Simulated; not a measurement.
# I2La, a composed functional: a self-consistent calculation at fixed positions

Program: an electronic-structure code (development build), plane waves with its own PAW datasets. The cell is a crystal's, with a point defect. It was generated, and needn't be a real material.

## Input

Lengths are in Å, energies in eV and positions fractional. Keys for the starting density, mixing and convergence are left out.

```yaml
crystal:
  lattice:
    - [-0.037015, 3.902755, -0.051452]
    - [3.987264, -0.037015, 0.018905]
    - [1.941454, 2.024504, -7.181264]
  atoms:
    - { symbol: I, position: [0.007223, 0.941768, 0.998185] }
    - { symbol: La, position: [0.387564, 0.375428, 0.246593] }
    - { symbol: I, position: [0.640814, 0.595423, 0.736717] }
kpoints:
  mp_grid: { grid: [5, 5, 3], shift: [0.5, 0.5, 0.5] }
magnetization:
  spin_polarized: false
scf:
  occupations: { method: fermi_dirac }
  lower_state_search: "off"
hamiltonian:
  pseudopotentials: { kind: paw }
  xc: { exchange: r2scan, correlation: pbe }
basis:
  ecutwfc: 500
```

## Result

- Free energy: -21321.4965 eV per cell, -7107.1655 eV per atom (its zero depends on the PAW datasets)
- Energy extrapolated to zero smearing: -21321.4637 eV per cell
- Valence electrons: 45
- k-points at the start of the run: 38
- Spin: not polarised

Electrons near each atom are the smooth valence density's integral over a sphere (radii in Å: I 1.40, La 1.40). The spheres may overlap, only waves up to 11 Å⁻¹ are summed, and the values aren't ionic charges.

| Atom | Electrons |
|---|---|
| I 1 | 15.16 |
| La 2 | 8.17 |
| I 3 | 15.14 |

Long-wave Fourier components of the smooth valence density, as its integral over the cell times exp(-iG·r), in electrons:

| h k l | d, Å | Re | Im |
|---|---|---|---|
| 0 0 1 | 7.163 | 14.3 | 6.74 |
| 0 1 0 | 3.850 | -2.72 | 7.37 |
| 0 1 1 | 3.832 | 1.28 | -2.31 |
| 1 0 1 | 3.789 | -0.29 | -4.80 |
| 1 0 0 | 3.740 | 0.25 | 5.33 |
| 0 0 2 | 3.582 | -5.28 | -2.32 |
| 0 1 -1 | 3.074 | 19.0 | 8.63 |
| 1 0 2 | 3.060 | 21.0 | -4.23 |
| 0 1 2 | 3.047 | 21.6 | 2.59 |
| 1 0 -1 | 2.984 | 20.8 | 2.13 |
| 1 -1 0 | 2.815 | 21.3 | -6.74 |
| 1 1 1 | 2.763 | 21.3 | 4.42 |
| 1 -1 1 | 2.642 | 9.84 | 2.22 |
| 1 -1 -1 | 2.598 | 5.15 | -8.84 |

This state isn't known to be the ground state.
